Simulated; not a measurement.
# Mg4Bi4Ca2, PBEsol: a self-consistent calculation at fixed positions

Program: an electronic-structure code (development build), plane waves with its own PAW datasets. The cell is strained, with displaced atoms. It was generated, and needn't be a real material.

## Input

Lengths are in Å, energies in eV and positions fractional. Keys for the starting density, mixing and convergence are left out.

```yaml
crystal:
  lattice:
    - [7.285818, 4.249601, 0.085164]
    - [-2.429296, 4.250797, -0.037823]
    - [0.099846, -0.013266, 8.004196]
  atoms:
    - { symbol: Mg, position: [0.150435, 0.501641, 0.615755] }
    - { symbol: Mg, position: [0.684993, 0.991755, 0.624866] }
    - { symbol: Mg, position: [0.319778, 0.016592, 0.380823] }
    - { symbol: Mg, position: [0.85163, 0.510126, 0.355855] }
    - { symbol: Bi, position: [0.174776, 0.541166, 0.253605] }
    - { symbol: Bi, position: [0.667775, 0.9817, 0.236678] }
    - { symbol: Bi, position: [0.3139, 0.00896, 0.725868] }
    - { symbol: Bi, position: [0.824391, 0.517387, 0.76136] }
    - { symbol: Ca, position: [0.99533, 0.012042, 0.99261] }
    - { symbol: Ca, position: [0.498098, 0.483772, 0.006491] }
kpoints:
  mp_grid: { grid: [2, 4, 3], shift: [0.0, 0.0, 0.5] }
magnetization:
  spin_polarized: false
scf:
  occupations: { method: fermi_dirac, width: 0.1123 }
  lower_state_search: "off"
hamiltonian:
  pseudopotentials: { kind: paw }
  xc: pbesol
basis:
  ecutwfc: 420
```

## Result

- Free energy: -60208.5031 eV per cell, -6020.8503 eV per atom (its zero depends on the PAW datasets)
- Energy extrapolated to zero smearing: -60208.4979 eV per cell
- Valence electrons: 120
- k-points at the start of the run: 14
- Spin: not polarised

Electrons near each atom are the smooth valence density's integral over a sphere (radii in Å: Mg 1.40, Bi 1.40, Ca 1.40). The spheres may overlap, only waves up to 11 Å⁻¹ are summed, and the values aren't ionic charges.

| Atom | Electrons |
|---|---|
| Mg 1 | 8.85 |
| Mg 2 | 8.76 |
| Mg 3 | 8.87 |
| Mg 4 | 8.79 |
| Bi 5 | 13.04 |
| Bi 6 | 12.97 |
| Bi 7 | 13.01 |
| Bi 8 | 13.00 |
| Ca 9 | 8.30 |
| Ca 10 | 8.30 |

Long-wave Fourier components of the smooth valence density, as its integral over the cell times exp(-iG·r), in electrons:

| h k l | d, Å | Re | Im |
|---|---|---|---|
| 1 0 0 | 8.433 | 3.65 | -0.49 |
| 0 0 1 | 8.002 | -8.59 | -0.96 |
| 1 0 1 | 5.864 | -2.20 | 6.31 |
| 1 0 -1 | 5.747 | -0.50 | 3.61 |
| 0 1 0 | 4.895 | 0.33 | 3.78 |
| 1 1 0 | 4.250 | -22.8 | 1.76 |
| 1 -1 0 | 4.217 | -19.3 | -2.54 |
| 2 0 0 | 4.216 | -27.0 | -0.62 |
| 0 1 -1 | 4.205 | -4.65 | -2.60 |
| 0 1 1 | 4.147 | 1.08 | 0.41 |
| 0 0 2 | 4.001 | -27.3 | -2.99 |
| 1 -1 1 | 3.767 | 38.2 | 4.81 |
| 2 0 1 | 3.762 | 11.3 | -1.94 |
| 1 1 -1 | 3.759 | 8.24 | 1.01 |

This state isn't known to be the ground state.
